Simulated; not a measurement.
# Na2Au2O4, a composed functional: a self-consistent calculation at fixed positions

Program: an electronic-structure code (development build), plane waves with its own PAW datasets. The cell matches entry 8101055 of the Crystallography Open Database, at 1.046 times its volume per atom.

## Input

Lengths are in Å, energies in eV and positions fractional. Keys for the starting density, mixing and convergence are left out.

```yaml
crystal:
  lattice:
    - [3.954099, 0.0, 0.0]
    - [1.97705, -5.771893, 0.0]
    - [0.0, 0.0, -5.770371]
  atoms:
    - { symbol: Na, position: [0.312, 0.376, 0.75] }
    - { symbol: Na, position: [0.688, 0.624, 0.25] }
    - { symbol: Au, position: [0.984, 0.032, 0.75] }
    - { symbol: Au, position: [0.016, 0.968, 0.25] }
    - { symbol: O, position: [0.118, 0.764, 0.0] }
    - { symbol: O, position: [0.882, 0.236, 0.5] }
    - { symbol: O, position: [0.882, 0.236, 0.0] }
    - { symbol: O, position: [0.118, 0.764, 0.5] }
kpoints:
  mp_grid: { grid: [5, 3, 3], shift: [0.0, 0.5, 0.5] }
magnetization:
  spin_polarized: false
scf:
  occupations: { method: fermi_dirac }
  lower_state_search: "off"
hamiltonian:
  pseudopotentials: { kind: paw }
  xc: { exchange: r2scan, correlation: pbesol }
total_charge: 1
basis:
  ecutwfc: 500
```

## Result

- Free energy: -31615.4493 eV per cell, -3951.9312 eV per atom (its zero depends on the PAW datasets)
- Energy extrapolated to zero smearing: -31615.3674 eV per cell
- Valence electrons: 79
- k-points at the start of the run: 16
- Spin: not polarised

Electrons near each atom are the smooth valence density's integral over a sphere (radii in Å: Na 1.40, Au 1.40, O 0.95). The spheres may overlap, only waves up to 11 Å⁻¹ are summed, and the values aren't ionic charges.

| Atom | Electrons |
|---|---|
| Na 1 | 8.21 |
| Na 2 | 8.21 |
| Au 3 | 18.38 |
| Au 4 | 18.38 |
| O 5 | 5.66 |
| O 6 | 5.66 |
| O 7 | 5.66 |
| O 8 | 5.66 |

Long-wave Fourier components of the smooth valence density, as its integral over the cell times exp(-iG·r), in electrons:

| h k l | d, Å | Re | Im |
|---|---|---|---|
| 0 1 0 | 5.772 | 22.4 | 0.00 |
| 0 1 1 | 4.081 | 16.0 | 0.00 |
| 0 1 -1 | 4.081 | -16.0 | 0.00 |
| 1 1 0 | 3.741 | 36.0 | 0.00 |
| 1 0 0 | 3.741 | 36.0 | 0.00 |
| 1 0 1 | 3.139 | 10.1 | 0.00 |
| 1 0 -1 | 3.139 | -10.1 | 0.00 |
| 1 1 1 | 3.139 | -10.1 | 0.00 |
| 1 1 -1 | 3.139 | 10.1 | 0.00 |
| 0 2 0 | 2.886 | 3.59 | 0.00 |
| 0 0 2 | 2.885 | -18.1 | 0.00 |
| 1 2 0 | 2.758 | 22.0 | 0.00 |
| 1 -1 0 | 2.758 | 22.0 | 0.00 |
| 0 2 1 | 2.581 | -4.58 | 0.00 |

This state isn't known to be the ground state.
